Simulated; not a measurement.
# YRh, PBE with spin-orbit coupling: a self-consistent calculation at fixed positions

Program: an electronic-structure code (development build), plane waves with its own PAW datasets. The cell is a known structure type with other elements put in, then strained and with its atoms displaced. It was generated, and needn't be a real material.

## Input

Lengths are in Å, energies in eV and positions fractional. Keys for the starting density, mixing and convergence are left out.

```yaml
crystal:
  lattice:
    - [3.461524, 0.048098, 0.002621]
    - [0.048098, 3.481998, -0.06559]
    - [0.002621, -0.06559, 3.597137]
  atoms:
    - { symbol: "Y", position: [0.496923, 0.506113, 0.532406] }
    - { symbol: Rh, position: [0.998654, 0.966186, 0.001146] }
kpoints:
  mp_grid: { grid: [5, 5, 5], shift: [0.5, 0.0, 0.0] }
magnetization:
  noncollinear: true
  spin_orbit: true
scf:
  occupations: { method: fermi_dirac }
hamiltonian:
  pseudopotentials: { kind: paw_fr }
  xc: pbe
basis:
  ecutwfc: 420
```

## Result

- Free energy: -10255.6810 eV per cell, -5127.8405 eV per atom (its zero depends on the PAW datasets)
- Energy extrapolated to zero smearing: -10255.6662 eV per cell
- Valence electrons: 28
- k-points at the start of the run: 63
- Spin: spinor wavefunctions, with every site's spin moment under 0.01 μB

Electrons near each atom are the smooth valence density's integral over a sphere (radii in Å: Y 1.40, Rh 1.40). The spheres may overlap, only waves up to 11 Å⁻¹ are summed, and the values aren't ionic charges.

| Atom | Electrons |
|---|---|
| Y 1 | 8.92 |
| Rh 2 | 16.14 |

Long-wave Fourier components of the smooth valence density, as its integral over the cell times exp(-iG·r), in electrons:

| h k l | d, Å | Re | Im |
|---|---|---|---|
| 0 0 1 | 3.595 | 6.11 | 1.21 |
| 0 1 0 | 3.479 | 5.61 | 2.79 |
| 1 0 0 | 3.461 | 5.88 | -0.02 |
| 0 1 -1 | 2.548 | 13.1 | 2.69 |
| 1 0 1 | 2.496 | 13.0 | -0.74 |
| 1 0 -1 | 2.490 | 12.9 | 1.04 |
| 1 1 0 | 2.488 | 12.8 | 1.88 |
| 0 1 1 | 2.455 | 12.5 | 0.84 |
| 1 -1 0 | 2.420 | 12.4 | -1.53 |
| 1 1 -1 | 2.070 | 3.76 | 1.01 |
| 1 -1 1 | 2.034 | 3.69 | -0.99 |
| 1 1 1 | 2.023 | 3.70 | 2.07 |
| 1 -1 -1 | 1.983 | 3.66 | -1.99 |
| 0 0 2 | 1.798 | 7.58 | -0.95 |

This state isn't known to be the ground state.
